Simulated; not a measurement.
# Os2Pd2, r2SCAN: a self-consistent calculation at fixed positions

Program: an electronic-structure code (development build), plane waves with its own PAW datasets. The cell is a known structure type with other elements put in, at an estimated volume. It was generated, and needn't be a real material.

## Input

Lengths are in Å, energies in eV and positions fractional. Keys for the starting density, mixing and convergence are left out.

```yaml
crystal:
  lattice:
    - [3.78978371, 0.0, 0.0]
    - [0.0, 3.78978371, 0.0]
    - [0.0, 0.0, 3.26531651]
  atoms:
    - { symbol: Os, position: [0.0, 0.0, 0.0] }
    - { symbol: Pd, position: [0.0, 0.5, 0.5] }
    - { symbol: Pd, position: [0.5, 0.0, 0.5] }
    - { symbol: Os, position: [0.5, 0.5, 0.0] }
kpoints:
  mp_grid: { grid: [5, 5, 6], shift: [0.5, 0.5, 0.0] }
magnetization:
  spin_polarized: false
scf:
  occupations: { method: fermi_dirac, width: 0.0184 }
  lower_state_search: "off"
hamiltonian:
  pseudopotentials: { kind: paw }
  xc: r2scan
basis:
  ecutwfc: 500
```

## Result

- Free energy: -36761.4158 eV per cell, -9190.3539 eV per atom (its zero depends on the PAW datasets)
- Energy extrapolated to zero smearing: -36761.4149 eV per cell
- Valence electrons: 68
- k-points at the start of the run: 24
- Spin: not polarised

Electrons near each atom are the smooth valence density's integral over a sphere (radii in Å: Os 1.40, Pd 1.40). The spheres may overlap, only waves up to 11 Å⁻¹ are summed, and the values aren't ionic charges.

| Atom | Electrons |
|---|---|
| Os 1 | 15.63 |
| Pd 2 | 18.45 |
| Pd 3 | 18.45 |
| Os 4 | 15.63 |

Long-wave Fourier components of the smooth valence density, as its integral over the cell times exp(-iG·r), in electrons:

| h k l | d, Å | Re | Im |
|---|---|---|---|
| 0 0 1 | 3.265 | -4.97 | 0.00 |
| 1 1 0 | 2.680 | -5.03 | 0.00 |
| 1 -1 0 | 2.680 | -5.03 | 0.00 |
| 1 1 1 | 2.071 | 26.4 | 0.00 |
| 1 1 -1 | 2.071 | 26.4 | 0.00 |
| 1 -1 1 | 2.071 | 26.4 | 0.00 |
| 1 -1 -1 | 2.071 | 26.4 | 0.00 |
| 0 2 0 | 1.895 | 22.7 | 0.00 |
| 2 0 0 | 1.895 | 22.7 | 0.00 |
| 0 2 1 | 1.639 | -3.73 | 0.00 |
| 0 2 -1 | 1.639 | -3.73 | 0.00 |
| 2 0 1 | 1.639 | -3.73 | 0.00 |
| 2 0 -1 | 1.639 | -3.73 | 0.00 |
| 0 0 2 | 1.633 | 16.9 | 0.00 |

This state isn't known to be the ground state.
